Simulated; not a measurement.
# Tl, a composed functional: a self-consistent calculation at fixed positions

Program: an electronic-structure code (development build), plane waves with its own PAW datasets. The system is an isolated atom, molecule or cluster in a periodic box.

## Input

Lengths are in Å, energies in eV and positions fractional. Keys for the starting density, mixing and convergence are left out.

```yaml
crystal:
  lattice:
    - [11.802075, 0.0, 0.0]
    - [0.0, 8.38013, 0.0]
    - [0.0, 0.0, 9.260722]
  atoms:
    - { symbol: Tl, position: [0.590596, 0.352032, 0.255657] }
kpoints:
  mp_grid: { grid: [1, 1, 1], shift: [0.0, 0.0, 0.0] }
magnetization:
  spin_polarized: false
scf:
  occupations: { method: fermi_dirac, width: 0.0267 }
  lower_state_search: "off"
hamiltonian:
  pseudopotentials: { kind: paw }
  xc:
    exchange: { pbe: { weight: 1.0, kappa: 0.97, mu: 0.2367 } }
    correlation: lyp
basis:
  ecutwfc: 420
```

## Result

- Free energy: -11461.8523 eV per cell, -11461.8523 eV per atom (its zero depends on the PAW datasets)
- Energy extrapolated to zero smearing: -11461.8171 eV per cell
- Valence electrons: 13
- k-points at the start of the run: 1
- Spin: not polarised

Electrons near each atom are the smooth valence density's integral over a sphere (radii in Å: Tl 1.40). The spheres may overlap, only waves up to 11 Å⁻¹ are summed, and the values aren't ionic charges.

| Atom | Electrons |
|---|---|
| Tl 1 | 11.12 |

Long-wave Fourier components of the smooth valence density, as its integral over the cell times exp(-iG·r), in electrons:

| h k l | d, Å | Re | Im |
|---|---|---|---|
| 1 0 0 | 11.802 | -10.4 | 6.62 |
| 0 0 1 | 9.261 | -0.42 | -11.9 |
| 0 1 0 | 8.380 | -7.05 | -9.45 |
| 1 0 1 | 7.286 | 6.46 | 9.35 |
| 1 0 -1 | 7.286 | -5.78 | -9.78 |
| 1 1 0 | 6.833 | 10.5 | 3.95 |
| 1 -1 0 | 6.833 | 0.81 | -11.2 |
| 0 1 1 | 6.214 | -8.51 | 6.83 |
| 0 1 -1 | 6.214 | 8.98 | -6.21 |
| 2 0 0 | 5.901 | 4.44 | -9.63 |
| 1 1 1 | 5.498 | 3.33 | -9.87 |
| 1 1 -1 | 5.498 | -4.02 | 9.62 |
| 1 -1 1 | 5.498 | -10.4 | -0.38 |
| 1 -1 -1 | 5.498 | 10.4 | 1.12 |

This state isn't known to be the ground state.
